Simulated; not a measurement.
# Cr2N2, PBE: a self-consistent calculation at fixed positions

Program: an electronic-structure code (development build), plane waves with its own PAW datasets. The cell is a known structure type with other elements put in, at an estimated volume, with no exact symmetry. It was generated, and needn't be a real material.

## Input

Lengths are in Å, energies in eV and positions fractional. Keys for the starting density, mixing and convergence are left out.

```yaml
crystal:
  lattice:
    - [-2.110807, 0.038501, 2.125061]
    - [2.080412, -0.002083, 2.094665]
    - [-0.040584, 4.236343, 0.036418]
  atoms:
    - { symbol: Cr, position: [0.04357, 0.001984, 0.984372], spin: 2.58, spin_axis: [0.89937, 0.09363, -0.42705] }
    - { symbol: Cr, position: [0.485559, 0.504092, 0.515608], spin: 2.58, spin_axis: [-0.69373, 0.30812, 0.651] }
    - { symbol: "N", position: [0.001153, 0.995262, 0.50333] }
    - { symbol: "N", position: [0.495985, 0.493777, 0.979704] }
kpoints:
  mp_grid: { grid: [6, 6, 4], shift: [0.5, 0.5, 0.5] }
magnetization:
  noncollinear: true
  spin_orbit: false
scf:
  occupations: { method: fermi_dirac }
hamiltonian:
  pseudopotentials: { kind: paw }
  xc: pbe
basis:
  ecutwfc: 420
```

## Result

The moments were held by a constraint that the input above leaves out: spin_locking {"lock_directions": true}.

- Free energy: -7525.0552 eV per cell, -1881.2638 eV per atom (its zero depends on the PAW datasets)
- Energy extrapolated to zero smearing: -7525.0263 eV per cell
- Valence electrons: 38
- k-points at the start of the run: 72
- Spin: spinor wavefunctions
- Total spin moment of the cell: about (0.5, 0.9, 0.5) μB

Electrons near each atom are the smooth valence density's integral over a sphere (radii in Å: Cr 1.40, N 1.02). The spheres may overlap, only waves up to 11 Å⁻¹ are summed, and the values aren't ionic charges. The spin moments are the program's own, under a smooth weight round each atom that overlaps its neighbours', so an atom can show some of a neighbour's spin and they needn't add up to the total.

| Atom | Electrons | Spin moment (x, y, z), μB |
|---|---|---|
| Cr 1 | 13.91 | 1.95, 0.20, -0.93 |
| Cr 2 | 13.91 | -1.51, 0.66, 1.41 |
| N 3 | 4.96 | -0.09, 0.08, 0.12 |
| N 4 | 4.99 | 0.16, 0.05, -0.04 |

Long-wave Fourier components of the smooth valence density, as its integral over the cell times exp(-iG·r), in electrons:

| h k l | d, Å | Re | Im |
|---|---|---|---|
| 0 0 1 | 4.235 | -0.04 | 2.82 |
| 1 0 0 | 2.994 | -0.32 | -3.53 |
| 0 1 0 | 2.952 | 0.00 | 0.09 |
| 1 0 1 | 2.475 | 10.5 | -1.87 |
| 0 1 -1 | 2.424 | 10.4 | -0.20 |
| 0 1 1 | 2.420 | 10.4 | -0.81 |
| 1 0 -1 | 2.416 | 9.72 | -1.16 |
| 0 0 2 | 2.118 | 18.3 | 0.48 |
| 1 1 0 | 2.110 | 18.2 | -1.32 |
| 1 -1 0 | 2.095 | 18.1 | -1.10 |
| 1 1 1 | 1.901 | -0.13 | -0.57 |
| 1 -1 1 | 1.892 | -0.08 | -0.77 |
| 1 1 -1 | 1.875 | -0.37 | -3.54 |
| 1 -1 -1 | 1.864 | -0.26 | -3.71 |
